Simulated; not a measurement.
# CuF2, a composed functional: a self-consistent calculation at fixed positions

Program: an electronic-structure code (development build), plane waves with its own PAW datasets. The cell is a crystal's, with a point defect. It was generated, and needn't be a real material.

## Input

Lengths are in Å, energies in eV and positions fractional. Keys for the starting density, mixing and convergence are left out.

```yaml
crystal:
  lattice:
    - [-0.002276, 2.508957, 2.494473]
    - [2.50149, 0.006747, 2.48545]
    - [2.518827, 2.517271, -0.01059]
  atoms:
    - { symbol: Cu, position: [0.003335, 0.982044, 0.998347], spin: 1.0 }
    - { symbol: F, position: [0.265671, 0.232285, 0.260065], spin: 0.0 }
    - { symbol: F, position: [0.771621, 0.750713, 0.750556], spin: 0.0 }
kpoints:
  mp_grid: { grid: [6, 6, 6], shift: [0, 0, 0] }
magnetization:
  spin_polarized: true
scf:
  occupations: { method: fermi_dirac, width: 0.0114 }
hamiltonian:
  pseudopotentials: { kind: paw }
  xc:
    exchange: hjs_pbesol
    correlation: pbesol
    exx: { coeff: 0.281, omega: 0.241 }
basis:
  ecutwfc: 420
```

## Result

- Free energy: -8204.0819 eV per cell, -2734.6940 eV per atom (its zero depends on the PAW datasets)
- Energy extrapolated to zero smearing: -8204.0819 eV per cell
- Valence electrons: 33
- k-points at the start of the run: 112
- Spin: collinear
- Total spin moment of the cell: about 1.0 μB

Electrons near each atom are the smooth valence density's integral over a sphere (radii in Å: Cu 1.40, F 0.96). The spheres may overlap, only waves up to 11 Å⁻¹ are summed, and the values aren't ionic charges. The spin moments are the program's own, from other spheres that don't overlap.

| Atom | Electrons | Spin moment, μB |
|---|---|---|
| Cu 1 | 18.16 | 0.88 |
| F 2 | 6.76 | 0.05 |
| F 3 | 6.76 | 0.06 |

Long-wave Fourier components of the smooth valence density, as its integral over the cell times exp(-iG·r), in electrons:

| h k l | d, Å | Re | Im |
|---|---|---|---|
| 0 0 1 | 2.907 | 13.8 | 0.16 |
| 1 0 0 | 2.894 | 14.3 | -0.32 |
| 1 1 1 | 2.890 | 13.6 | 1.50 |
| 0 1 0 | 2.880 | 14.6 | 1.62 |
| 0 1 1 | 2.511 | 3.22 | 1.44 |
| 1 0 1 | 2.510 | 3.42 | 1.36 |
| 1 1 0 | 2.495 | 3.30 | 1.84 |
| 1 1 2 | 1.780 | 17.2 | 0.28 |
| 1 0 -1 | 1.777 | 17.1 | -0.90 |
| 0 1 -1 | 1.770 | 17.0 | 1.64 |
| 1 -1 0 | 1.770 | 16.9 | -2.53 |
| 2 1 1 | 1.769 | 17.0 | -0.61 |
| 1 2 1 | 1.763 | 16.9 | 1.92 |
| 0 1 2 | 1.519 | 8.74 | 1.18 |

This state isn't known to be the ground state.
